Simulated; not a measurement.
# TaSe2Pb, PBE: a self-consistent calculation at fixed positions

Program: an electronic-structure code (development build), plane waves with its own PAW datasets. The cell is strained, with displaced atoms. It was generated, and needn't be a real material.

## Input

Lengths are in Å, energies in eV and positions fractional. Keys for the starting density, mixing and convergence are left out.

```yaml
crystal:
  lattice:
    - [3.314737, 0.009001, 0.014847]
    - [-1.649574, 3.012342, 0.031526]
    - [0.040354, 0.122241, 9.149829]
  atoms:
    - { symbol: Ta, position: [0.324854, 0.683398, 0.480743] }
    - { symbol: Se, position: [0.023579, 0.976343, 0.28807] }
    - { symbol: Se, position: [0.001332, 0.045128, 0.694646] }
    - { symbol: Pb, position: [0.013084, 0.005787, 0.994579] }
kpoints:
  mp_grid: { grid: [6, 6, 2], shift: [0.5, 0.0, 0.0] }
magnetization:
  spin_polarized: false
scf:
  occupations: { method: fermi_dirac }
  lower_state_search: "off"
hamiltonian:
  pseudopotentials: { kind: paw }
  xc: pbe
basis:
  ecutwfc: 420
```

## Result

- Free energy: -32778.3255 eV per cell, -8194.5814 eV per atom (its zero depends on the PAW datasets)
- Energy extrapolated to zero smearing: -32778.3000 eV per cell
- Valence electrons: 59
- k-points at the start of the run: 36
- Spin: not polarised

Electrons near each atom are the smooth valence density's integral over a sphere (radii in Å: Ta 1.40, Se 1.40, Pb 1.40). The spheres may overlap, only waves up to 11 Å⁻¹ are summed, and the values aren't ionic charges.

| Atom | Electrons |
|---|---|
| Ta 1 | 11.08 |
| Se 2 | 15.26 |
| Se 3 | 15.07 |
| Pb 4 | 12.06 |

Long-wave Fourier components of the smooth valence density, as the integral over the cell of the density times exp(-iG·r), in electrons:

| h k l | d, Å | Re | Im |
|---|---|---|---|
| 0 0 1 | 9.147 | -7.78 | -1.46 |
| 0 0 2 | 4.574 | -2.67 | 0.54 |
| 0 0 3 | 3.049 | 18.3 | 1.17 |
| 0 1 0 | 3.016 | 26.1 | 4.27 |
| 1 0 0 | 2.911 | 25.5 | -7.82 |
| 1 -1 0 | 2.899 | 23.6 | 4.25 |
| 0 1 1 | 2.887 | 8.73 | -5.32 |
| 0 1 -1 | 2.842 | -1.37 | -5.03 |
| 1 0 1 | 2.791 | 1.55 | 5.39 |
| 1 -1 -1 | 2.767 | 9.79 | -5.45 |
| 1 -1 1 | 2.759 | -0.23 | -4.58 |
| 1 0 -1 | 2.758 | 5.51 | 4.65 |
| 0 1 2 | 2.549 | -15.1 | 3.58 |
| 0 1 -2 | 2.488 | -7.90 | 6.58 |

This state isn't known to be the ground state.
